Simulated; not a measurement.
# Mn2FeCl6Li, PBEsol +U: a self-consistent calculation at fixed positions

Program: an electronic-structure code (development build), plane waves with its own PAW datasets. The cell is a known structure type with other elements put in, at an estimated volume. It was generated, and needn't be a real material.

## Input

Lengths are in Å, energies in eV and positions fractional. Keys for the starting density, mixing and convergence are left out.

```yaml
crystal:
  lattice:
    - [0.0, 4.61857133, 4.61857133]
    - [4.61857133, 0.0, 4.61857133]
    - [4.61857133, 4.61857133, 0.0]
  atoms:
    - { symbol: Mn, position: [0.75, 0.75, 0.75], spin: -4.5 }
    - { symbol: Mn, position: [0.25, 0.25, 0.25], spin: -4.5 }
    - { symbol: Fe, position: [0.0, 0.0, 0.0], spin: 4.0 }
    - { symbol: Cl, position: [0.7696, 0.7696, 0.2304], spin: 0.0 }
    - { symbol: Cl, position: [0.2304, 0.2304, 0.7696], spin: 0.0 }
    - { symbol: Cl, position: [0.2304, 0.7696, 0.7696], spin: 0.0 }
    - { symbol: Cl, position: [0.7696, 0.2304, 0.2304], spin: 0.0 }
    - { symbol: Cl, position: [0.7696, 0.2304, 0.7696], spin: 0.0 }
    - { symbol: Cl, position: [0.2304, 0.7696, 0.2304], spin: 0.0 }
    - { symbol: Li, position: [0.5, 0.5, 0.5], spin: 0.0 }
  symmetry: { detect: false, time_reversal: true }
kpoints:
  mp_grid: { grid: [4, 4, 4], shift: [0.0, 0.0, 0.0] }
magnetization:
  spin_polarized: true
scf:
  occupations: { method: fermi_dirac }
  lower_state_search: "off"
hamiltonian:
  pseudopotentials: { kind: paw }
  xc: pbesol
  hubbard:
    projectors: all-electron-ortho-atomic
    sites:
      - { species: Fe, l: d, u_eff: 3.24 }
      - { species: Mn, l: d, u_eff: 6.37 }
basis:
  ecutwfc: 420
```

## Result

- Free energy: -18755.1018 eV per cell, -1875.5102 eV per atom (its zero depends on the PAW datasets)
- Energy extrapolated to zero smearing: -18755.0697 eV per cell
- Valence electrons: 91
- k-points at the start of the run: 36
- Spin: collinear
- Total spin moment of the cell: about -11.0 μB

Electrons near each atom are the smooth valence density's integral over a sphere (radii in Å: Mn 1.40, Fe 1.40, Cl 1.28, Li 1.40). The spheres may overlap, only waves up to 11 Å⁻¹ are summed, and the values aren't ionic charges. The spin moments are the program's own, from other spheres that don't overlap.

| Atom | Electrons | Spin moment, μB |
|---|---|---|
| Mn 1 | 13.30 | -5.16 |
| Mn 2 | 13.30 | -5.16 |
| Fe 3 | 17.07 | 0.06 |
| Cl 4 | 6.32 | -0.01 |
| Cl 5 | 6.32 | -0.01 |
| Cl 6 | 6.32 | -0.01 |
| Cl 7 | 6.32 | -0.01 |
| Cl 8 | 6.32 | -0.01 |
| Cl 9 | 6.32 | -0.01 |
| Li 10 | 2.74 | 0.00 |

Long-wave Fourier components of the smooth valence density, as its integral over the cell times exp(-iG·r), in electrons:

| h k l | d, Å | Re | Im |
|---|---|---|---|
| 1 1 1 | 5.333 | 15.9 | 0.00 |
| 0 0 1 | 5.333 | 15.9 | 0.00 |
| 0 1 0 | 5.333 | 15.9 | 0.00 |
| 1 0 0 | 5.333 | 15.9 | 0.00 |
| 0 1 1 | 4.619 | 2.18 | 0.00 |
| 1 0 1 | 4.619 | 2.18 | 0.00 |
| 1 1 0 | 4.619 | 2.18 | 0.00 |
| 0 1 -1 | 3.266 | 27.6 | 0.00 |
| 1 0 -1 | 3.266 | 27.6 | 0.00 |
| 1 1 2 | 3.266 | 27.6 | 0.00 |
| 1 2 1 | 3.266 | 27.6 | 0.00 |
| 1 -1 0 | 3.266 | 27.6 | 0.00 |
| 2 1 1 | 3.266 | 27.6 | 0.00 |
| 1 2 2 | 2.785 | 8.54 | 0.00 |

This state isn't known to be the ground state.
